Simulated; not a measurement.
# Sb4C8, a composed functional: a self-consistent calculation at fixed positions

Program: an electronic-structure code (development build), plane waves with its own PAW datasets. The cell is a known structure type with other elements put in, at an estimated volume. It was generated, and needn't be a real material.

## Input

Lengths are in Å, energies in eV and positions fractional. Keys for the starting density, mixing and convergence are left out.

```yaml
crystal:
  lattice:
    - [0.0, 4.889511, 0.0]
    - [5.907347, -2.444755, 0.0]
    - [1.629187, 0.0, -5.062784]
  atoms:
    - { symbol: Sb, position: [0.5, 0.5, 0.0] }
    - { symbol: Sb, position: [0.0, 0.5, 0.5] }
    - { symbol: Sb, position: [0.268, 0.0, 0.75] }
    - { symbol: Sb, position: [0.732, 0.0, 0.25] }
    - { symbol: C, position: [0.2417, 0.3574, 0.348] }
    - { symbol: C, position: [0.8843, 0.6426, 0.152] }
    - { symbol: C, position: [0.7583, 0.6426, 0.652] }
    - { symbol: C, position: [0.1157, 0.3574, 0.848] }
    - { symbol: C, position: [0.5093, 0.1866, 0.027] }
    - { symbol: C, position: [0.3227, 0.8134, 0.473] }
    - { symbol: C, position: [0.4907, 0.8134, 0.973] }
    - { symbol: C, position: [0.6773, 0.1866, 0.527] }
kpoints:
  mp_grid: { grid: [4, 3, 4], shift: [0.0, 0.0, 0.5] }
magnetization:
  spin_polarized: false
scf:
  occupations: { method: fermi_dirac }
  lower_state_search: "off"
hamiltonian:
  pseudopotentials: { kind: paw }
  xc: { exchange: r2scan, correlation: pbesol }
basis:
  ecutwfc: 500
```

## Result

- Free energy: -28016.3871 eV per cell, -2334.6989 eV per atom (its zero depends on the PAW datasets)
- Energy extrapolated to zero smearing: -28016.2754 eV per cell
- Valence electrons: 92
- k-points at the start of the run: 24
- Spin: not polarised

Electrons near each atom are the smooth valence density's integral over a sphere (radii in Å: Sb 1.40, C 1.06). The spheres may overlap, only waves up to 11 Å⁻¹ are summed, and the values aren't ionic charges.

| Atom | Electrons |
|---|---|
| Sb 1 | 14.38 |
| Sb 2 | 14.38 |
| Sb 3 | 13.44 |
| Sb 4 | 13.44 |
| C 5 | 3.72 |
| C 6 | 3.72 |
| C 7 | 3.72 |
| C 8 | 3.72 |
| C 9 | 3.85 |
| C 10 | 3.85 |
| C 11 | 3.85 |
| C 12 | 3.85 |

Long-wave Fourier components of the smooth valence density, as its integral over the cell times exp(-iG·r), in electrons:

| h k l | d, Å | Re | Im |
|---|---|---|---|
| 0 1 0 | 5.623 | -3.23 | 0.00 |
| 1 -1 0 | 4.484 | -6.62 | 0.00 |
| 1 0 0 | 4.484 | -6.62 | 0.00 |
| 1 0 1 | 3.581 | -3.33 | 0.00 |
| 1 -1 -1 | 3.581 | 3.33 | 0.00 |
| 1 0 -1 | 3.170 | -35.4 | 0.00 |
| 1 -1 1 | 3.170 | 35.4 | 0.00 |
| 1 1 0 | 2.975 | -8.86 | 0.00 |
| 1 -2 0 | 2.975 | -8.85 | 0.00 |
| 1 1 1 | 2.890 | 32.1 | 0.00 |
| 1 -2 -1 | 2.890 | -32.1 | 0.00 |
| 0 2 0 | 2.812 | 25.3 | 0.00 |
| 0 1 2 | 2.629 | -23.5 | 0.00 |
| 0 0 2 | 2.531 | 4.78 | 0.00 |

This state isn't known to be the ground state.
